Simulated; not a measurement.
# AuCrS2, PBE +U: a self-consistent calculation at fixed positions

Program: an electronic-structure code (development build), plane waves with its own PAW datasets. The cell is strained, with displaced atoms. It was generated, and needn't be a real material.

## Input

Lengths are in Å, energies in eV and positions fractional. Keys for the starting density, mixing and convergence are left out.

```yaml
crystal:
  lattice:
    - [1.680721, 3.047528, -0.022309]
    - [-1.639621, 3.023798, -0.166648]
    - [-1.356779, 0.775886, 7.021656]
  atoms:
    - { symbol: Au, position: [0.825819, 0.332492, 0.485241] }
    - { symbol: Cr, position: [0.302818, 0.364534, 0.013182] }
    - { symbol: S, position: [0.882745, 0.189957, 0.817878] }
    - { symbol: S, position: [0.708332, 0.547743, 0.167077] }
kpoints:
  mp_grid: { grid: [6, 6, 3], shift: [0.5, 0.0, 0.0] }
magnetization:
  spin_polarized: true
scf:
  occupations: { method: gaussian, width: 0.0537 }
hamiltonian:
  pseudopotentials: { kind: paw }
  xc: pbe
  hubbard:
    projectors: all-electron-ortho-atomic
    sites: [{ species: Cr, l: d, u_eff: 1.3 }, { species: S, l: p, u_eff: 0.0 }]
    v: [{ species: [Cr, S], l: [d, p], v: 1.07, r_cut: 2.602 }]
basis:
  ecutwfc: 420
```

## Result

- Free energy: -18332.6991 eV per cell, -4583.1748 eV per atom (its zero depends on the PAW datasets)
- Energy extrapolated to zero smearing: -18332.6991 eV per cell
- Valence electrons: 45
- k-points at the start of the run: 54
- Spin: collinear
- Total spin moment of the cell: about 3.0 μB

Electrons near each atom are the smooth valence density's integral over a sphere (radii in Å: Au 1.40, Cr 1.40, S 1.32). The spheres may overlap, only waves up to 11 Å⁻¹ are summed, and the values aren't ionic charges. The spin moments are the program's own, from other spheres that don't overlap.

| Atom | Electrons | Spin moment, μB |
|---|---|---|
| Au 1 | 17.88 | 0.01 |
| Cr 2 | 13.85 | 2.40 |
| S 3 | 5.51 | 0.01 |
| S 4 | 5.79 | -0.02 |

Long-wave Fourier components of the smooth valence density, as its integral over the cell times exp(-iG·r), in electrons:

| h k l | d, Å | Re | Im |
|---|---|---|---|
| 0 0 1 | 7.095 | 0.28 | -2.41 |
| 0 0 2 | 3.547 | 19.4 | 0.43 |
| 1 1 0 | 3.027 | 4.00 | -5.50 |
| 1 0 0 | 2.918 | 3.40 | 5.48 |
| 1 1 1 | 2.867 | -11.1 | 17.4 |
| 0 1 0 | 2.861 | -13.0 | -18.0 |
| 0 1 1 | 2.819 | -0.14 | 5.93 |
| 1 0 -1 | 2.791 | -8.19 | -18.1 |
| 1 1 -1 | 2.709 | -8.08 | 13.3 |
| 1 0 1 | 2.615 | -6.42 | -13.9 |
| 0 1 -1 | 2.513 | -1.87 | -1.20 |
| 0 1 2 | 2.431 | -7.27 | -11.3 |
| 1 1 2 | 2.398 | 1.91 | 3.12 |
| 0 0 3 | 2.365 | -4.30 | -4.93 |

This state isn't known to be the ground state.
